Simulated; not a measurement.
# HCoO2, a composed functional: a self-consistent calculation at fixed positions

Program: an electronic-structure code (development build), plane waves with its own PAW datasets. The cell is a known structure type with other elements put in, then strained and with its atoms displaced. It was generated, and needn't be a real material.

## Input

Lengths are in Å, energies in eV and positions fractional. Keys for the starting density, mixing and convergence are left out.

```yaml
crystal:
  lattice:
    - [0.66022, -2.623821, 0.004035]
    - [0.635763, -1.234629, -2.304543]
    - [4.92731, 2.581115, 0.029902]
  atoms:
    - { symbol: H, position: [0.972099, 0.070935, 0.967826] }
    - { symbol: Co, position: [0.992153, 0.512505, 0.497662], spin: 3.0 }
    - { symbol: O, position: [0.205255, 0.820073, 0.281958] }
    - { symbol: O, position: [0.74627, 0.046651, 0.679177] }
kpoints:
  mp_grid: { grid: [5, 5, 2], shift: [0, 0, 0] }
magnetization:
  spin_polarized: true
scf:
  occupations: { method: methfessel_paxton, width: 0.0864 }
hamiltonian:
  pseudopotentials: { kind: paw }
  xc:
    exchange: pbe
    correlation: pbe
    exx: { coeff: 0.403, omega: 0.185 }
basis:
  ecutwfc: 420
```

## Result

The hybrid ran on the mesh above. Its free energy and density were then corrected to a 8×8×4 mesh, by adding the change that a PBE run showed between the two meshes.

- Free energy: -6269.8989 eV per cell, -1567.4747 eV per atom (its zero depends on the PAW datasets)
- Valence electrons: 30
- k-points at the start of the run: 26
- Spin: collinear
- Total spin moment of the cell: about 0.0 μB

Electrons near each atom are the smooth valence density's integral over a sphere (radii in Å: H 0.66, Co 1.39, O 0.95). The spheres may overlap, only waves up to 11 Å⁻¹ are summed, and the values aren't ionic charges. The spin moments are the program's own, from other spheres that don't overlap.

| Atom | Electrons | Spin moment, μB |
|---|---|---|
| H 1 | 0.34 | 0.00 |
| Co 2 | 18.51 | 0.01 |
| O 3 | 5.72 | -0.03 |
| O 4 | 5.87 | 0.02 |

Long-wave Fourier components of the smooth valence density, as the integral over the cell of the density times exp(-iG·r), in electrons:

| h k l | d, Å | Re | Im |
|---|---|---|---|
| 0 0 1 | 5.363 | -17.8 | -0.56 |
| 0 0 2 | 2.681 | 5.55 | -1.14 |
| 1 1 0 | 2.314 | -5.82 | 3.19 |
| 1 0 -1 | 2.311 | -3.88 | -0.19 |
| 0 1 0 | 2.308 | -5.35 | 2.93 |
| 1 0 0 | 2.257 | 11.6 | 0.73 |
| 1 1 -1 | 2.244 | 13.1 | 0.64 |
| 0 1 1 | 2.228 | 12.9 | 0.68 |
| 0 1 -1 | 2.027 | 4.77 | -2.62 |
| 1 1 1 | 2.022 | 5.76 | -3.56 |
| 1 0 -2 | 2.009 | 5.62 | 0.50 |
| 1 0 1 | 1.907 | -14.2 | -1.98 |
| 1 1 -2 | 1.890 | -14.1 | -1.35 |
| 0 1 2 | 1.874 | -13.1 | -2.86 |

This state isn't known to be the ground state. The atoms' spin moments are those before the correction to the finer mesh. A hybrid can settle in a wrong state on a partly filled d or f shell, so these values are doubtful.
